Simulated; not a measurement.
# ThZn2, a composed functional: a self-consistent calculation at fixed positions

Program: an electronic-structure code (development build), plane waves with its own PAW datasets. The cell matches entry 1527750 of the Crystallography Open Database, at 0.999 times its volume per atom.

## Input

Lengths are in Å, energies in eV and positions fractional. Keys for the starting density, mixing and convergence are left out.

```yaml
crystal:
  lattice:
    - [4.199224, 0.0, 0.0]
    - [-2.099612, 3.636638, 0.0]
    - [0.0, 0.0, 4.16923]
  atoms:
    - { symbol: Th, position: [0.0, 0.0, 0.0] }
    - { symbol: Zn, position: [0.3333, 0.6667, 0.5] }
    - { symbol: Zn, position: [0.6666, 0.3333, 0.5] }
kpoints:
  mp_grid: { grid: [5, 5, 4], shift: [0.0, 0.0, 0.5] }
magnetization:
  spin_polarized: false
scf:
  occupations: { method: gaussian, width: 0.0749 }
  lower_state_search: "off"
hamiltonian:
  pseudopotentials: { kind: paw }
  xc: { exchange: r2scan, correlation: pbesol }
basis:
  ecutwfc: 500
```

## Result

- Free energy: -19922.0429 eV per cell, -6640.6810 eV per atom (its zero depends on the PAW datasets)
- Energy extrapolated to zero smearing: -19922.0346 eV per cell
- Valence electrons: 36
- k-points at the start of the run: 18
- Spin: not polarised

Electrons near each atom are the smooth valence density's integral over a sphere (radii in Å: Th 1.40, Zn 1.40). The spheres may overlap, only waves up to 11 Å⁻¹ are summed, and the values aren't ionic charges.

| Atom | Electrons |
|---|---|
| Th 1 | 8.42 |
| Zn 2 | 11.68 |
| Zn 3 | 11.68 |

Long-wave Fourier components of the smooth valence density, as its integral over the cell times exp(-iG·r), in electrons:

| h k l | d, Å | Re | Im |
|---|---|---|---|
| 0 0 1 | 4.169 | -13.4 | 0.00 |
| 0 1 0 | 3.637 | -4.06 | 0.00 |
| 1 0 0 | 3.637 | -4.07 | 0.00 |
| 1 -1 0 | 3.637 | -4.07 | 0.00 |
| 0 1 1 | 2.741 | 11.0 | 0.00 |
| 0 1 -1 | 2.741 | 11.0 | 0.00 |
| 1 0 1 | 2.741 | 11.0 | 0.00 |
| 1 0 -1 | 2.741 | 11.0 | 0.00 |
| 1 -1 1 | 2.741 | 11.0 | 0.00 |
| 1 -1 -1 | 2.741 | 11.0 | 0.00 |
| 1 1 0 | 2.100 | 14.5 | 0.00 |
| 1 -2 0 | 2.100 | 14.5 | 0.00 |
| 2 -1 0 | 2.100 | 14.5 | 0.01 |
| 0 0 2 | 2.085 | 14.4 | 0.00 |

This state isn't known to be the ground state.
